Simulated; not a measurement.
# NF2, PBE: a self-consistent calculation at fixed positions

Program: an electronic-structure code (development build), plane waves with its own PAW datasets. The cell is a known structure type with other elements put in, then strained and with its atoms displaced. It was generated, and needn't be a real material.

## Input

Lengths are in Å, energies in eV and positions fractional. Keys for the starting density, mixing and convergence are left out.

```yaml
crystal:
  lattice:
    - [0.014107, 2.424699, 2.442216]
    - [2.414, 0.014132, 2.442191]
    - [2.389143, 2.399817, 0.038989]
  atoms:
    - { symbol: "N", position: [0.04232, 0.976581, 0.023479] }
    - { symbol: F, position: [0.252386, 0.244968, 0.272546] }
    - { symbol: F, position: [0.784702, 0.778898, 0.658448] }
kpoints:
  mp_grid: { grid: [6, 6, 7], shift: [0.0, 0.0, 0.5] }
magnetization:
  spin_polarized: false
scf:
  occupations: { method: fermi_dirac }
  lower_state_search: "off"
hamiltonian:
  pseudopotentials: { kind: paw }
  xc: pbe
basis:
  ecutwfc: 420
```

## Result

- Free energy: -1990.7375 eV per cell, -663.5792 eV per atom (its zero depends on the PAW datasets)
- Energy extrapolated to zero smearing: -1990.7027 eV per cell
- Valence electrons: 19
- k-points at the start of the run: 128
- Spin: not polarised

Electrons near each atom are the smooth valence density's integral over a sphere (radii in Å: N 1.02, F 0.96). The spheres may overlap, only waves up to 11 Å⁻¹ are summed, and the values aren't ionic charges.

| Atom | Electrons |
|---|---|
| N 1 | 4.01 |
| F 2 | 6.50 |
| F 3 | 6.52 |

Long-wave Fourier components of the smooth valence density, as its integral over the cell times exp(-iG·r), in electrons:

| h k l | d, Å | Re | Im |
|---|---|---|---|
| 1 1 1 | 2.805 | 4.24 | -0.64 |
| 0 1 0 | 2.784 | 3.84 | 0.27 |
| 1 0 0 | 2.784 | 3.71 | -0.85 |
| 0 0 1 | 2.746 | -0.71 | -1.10 |
| 1 1 0 | 2.422 | -6.56 | 1.44 |
| 1 0 1 | 2.405 | -6.75 | -1.82 |
| 0 1 1 | 2.394 | -6.48 | -1.25 |
| 2 1 1 | 1.721 | 7.57 | -1.25 |
| 1 2 1 | 1.717 | 7.79 | -0.48 |
| 1 -1 0 | 1.701 | 7.54 | -0.77 |
| 0 1 -1 | 1.693 | 6.78 | -1.30 |
| 1 1 2 | 1.693 | 6.67 | 0.84 |
| 1 0 -1 | 1.689 | 6.74 | -2.09 |
| 2 2 1 | 1.471 | 1.14 | -0.44 |

This state isn't known to be the ground state.
